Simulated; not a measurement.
# Mo2Cd2O8Ge, RPBE: a self-consistent calculation at fixed positions

Program: an electronic-structure code (development build), plane waves with its own PAW datasets. The cell is a crystal's, with a point defect. It was generated, and needn't be a real material.

## Input

Lengths are in Å, energies in eV and positions fractional. Keys for the starting density, mixing and convergence are left out.

```yaml
crystal:
  lattice:
    - [5.27722, 0.018476, -0.0072]
    - [0.021519, 6.213112, 0.016384]
    - [-0.144384, 0.013705, 5.248759]
  atoms:
    - { symbol: Mo, position: [0.004879, 0.193835, 0.212597] }
    - { symbol: Mo, position: [0.003762, 0.823226, 0.763464] }
    - { symbol: Cd, position: [0.508107, 0.678242, 0.233514] }
    - { symbol: Cd, position: [0.489557, 0.314877, 0.735833] }
    - { symbol: O, position: [0.18422, 0.077496, 0.964347] }
    - { symbol: O, position: [0.784828, 0.066617, 0.530622] }
    - { symbol: O, position: [0.764538, 0.894382, 0.042285] }
    - { symbol: O, position: [0.178366, 0.920109, 0.466201] }
    - { symbol: O, position: [0.238039, 0.382653, 0.406257] }
    - { symbol: O, position: [0.739612, 0.356525, 0.139853] }
    - { symbol: O, position: [0.742636, 0.651527, 0.609778] }
    - { symbol: O, position: [0.244686, 0.628392, 0.863612] }
    - { symbol: Ge, position: [0.504076, 0.120277, 0.265387] }
kpoints:
  mp_grid: { grid: [4, 3, 4], shift: [0.0, 0.5, 0.5] }
magnetization:
  spin_polarized: false
scf:
  occupations: { method: fermi_dirac }
  lower_state_search: "off"
hamiltonian:
  pseudopotentials: { kind: paw }
  xc: rpbe
basis:
  ecutwfc: 420
```

## Result

- Free energy: -35300.7851 eV per cell, -2715.4450 eV per atom (its zero depends on the PAW datasets)
- Energy extrapolated to zero smearing: -35300.6741 eV per cell
- Valence electrons: 130
- k-points at the start of the run: 24
- Spin: not polarised

Electrons near each atom are the smooth valence density's integral over a sphere (radii in Å: Mo 1.40, Cd 1.40, O 0.95, Ge 1.40). The spheres may overlap, only waves up to 11 Å⁻¹ are summed, and the values aren't ionic charges.

| Atom | Electrons |
|---|---|
| Mo 1 | 13.72 |
| Mo 2 | 13.35 |
| Cd 3 | 18.63 |
| Cd 4 | 18.61 |
| O 5 | 5.81 |
| O 6 | 5.63 |
| O 7 | 5.66 |
| O 8 | 5.65 |
| O 9 | 5.64 |
| O 10 | 5.82 |
| O 11 | 5.62 |
| O 12 | 5.68 |
| Ge 13 | 13.17 |

Long-wave Fourier components of the smooth valence density, as its integral over the cell times exp(-iG·r), in electrons:

| h k l | d, Å | Re | Im |
|---|---|---|---|
| 0 1 0 | 6.213 | 8.19 | -7.54 |
| 1 0 0 | 5.275 | -17.9 | 0.33 |
| 0 0 1 | 5.248 | 0.60 | -11.6 |
| 1 1 0 | 4.035 | 15.0 | 8.90 |
| 0 1 1 | 4.020 | -3.92 | -4.61 |
| 1 -1 0 | 4.007 | 20.1 | -5.49 |
| 0 1 -1 | 3.999 | 5.22 | 8.49 |
| 1 0 -1 | 3.776 | -1.36 | -10.6 |
| 1 0 1 | 3.668 | 6.50 | 10.9 |
| 1 1 -1 | 3.228 | 36.6 | -13.0 |
| 1 -1 -1 | 3.225 | -31.5 | -4.52 |
| 1 1 1 | 3.171 | -30.6 | 0.85 |
| 1 -1 1 | 3.147 | 30.4 | 11.7 |
| 0 2 0 | 3.107 | -21.2 | -8.27 |

This state isn't known to be the ground state.
